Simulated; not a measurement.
# Se4Cu2Al2, a composed functional: a self-consistent calculation at fixed positions

Program: an electronic-structure code (development build), plane waves with its own PAW datasets. The cell is strained, with displaced atoms. It was generated, and needn't be a real material.

## Input

Lengths are in Å, energies in eV and positions fractional. Keys for the starting density, mixing and convergence are left out.

```yaml
crystal:
  lattice:
    - [0.002889, 5.700114, -0.062507]
    - [5.625295, 0.002889, -0.016544]
    - [2.830177, 2.912272, -5.469314]
  atoms:
    - { symbol: Se, position: [0.368479, 0.377956, 0.758452] }
    - { symbol: Se, position: [0.624337, 0.129961, 0.237311] }
    - { symbol: Se, position: [0.880829, 0.851532, 0.749667] }
    - { symbol: Se, position: [0.139648, 0.623354, 0.242552] }
    - { symbol: Cu, position: [0.001385, 0.002562, 0.004579] }
    - { symbol: Cu, position: [0.744343, 0.250149, 0.502214] }
    - { symbol: Al, position: [0.491579, 0.515026, 0.984625] }
    - { symbol: Al, position: [0.232045, 0.750367, 0.50417] }
kpoints:
  mp_grid: { grid: [4, 4, 4], shift: [0.0, 0.5, 0.0] }
magnetization:
  spin_polarized: true
scf:
  occupations: { method: gaussian, width: 0.0239 }
hamiltonian:
  pseudopotentials: { kind: paw }
  xc: { exchange: r2scan, correlation: pbe }
basis:
  ecutwfc: 500
```

## Result

- Free energy: -36258.6732 eV per cell, -4532.3341 eV per atom (its zero depends on the PAW datasets)
- Energy extrapolated to zero smearing: -36258.6732 eV per cell
- Valence electrons: 108
- k-points at the start of the run: 32
- Spin: collinear, with every site's spin moment under 0.01 μB

Electrons near each atom are the smooth valence density's integral over a sphere (radii in Å: Se 1.40, Cu 1.40, Al 1.40). The spheres may overlap, only waves up to 11 Å⁻¹ are summed, and the values aren't ionic charges.

| Atom | Electrons |
|---|---|
| Se 1 | 15.29 |
| Se 2 | 15.21 |
| Se 3 | 15.33 |
| Se 4 | 15.29 |
| Cu 5 | 18.54 |
| Cu 6 | 18.43 |
| Al 7 | 2.33 |
| Al 8 | 2.25 |

Long-wave Fourier components of the smooth valence density, as the integral over the cell of the density times exp(-iG·r), in electrons:

| h k l | d, Å | Re | Im |
|---|---|---|---|
| 0 0 1 | 5.429 | 2.48 | -0.04 |
| 1 0 1 | 5.093 | 14.8 | -15.0 |
| 0 1 1 | 5.007 | 13.6 | 12.6 |
| 1 0 0 | 5.001 | 14.9 | 13.7 |
| 0 1 0 | 4.983 | 13.4 | -14.6 |
| 1 1 1 | 4.005 | 0.04 | -2.04 |
| 1 -1 0 | 4.002 | -0.15 | -1.17 |
| 1 1 2 | 3.254 | 33.3 | -46.8 |
| 1 -1 1 | 3.239 | 32.6 | 45.8 |
| 1 -1 -1 | 3.204 | 28.0 | -43.7 |
| 1 1 0 | 3.193 | 30.8 | 45.5 |
| 1 0 2 | 3.086 | 15.6 | 14.3 |
| 0 1 2 | 3.052 | 15.9 | -17.8 |
| 0 1 -1 | 3.035 | 15.4 | 14.9 |

This state isn't known to be the ground state.
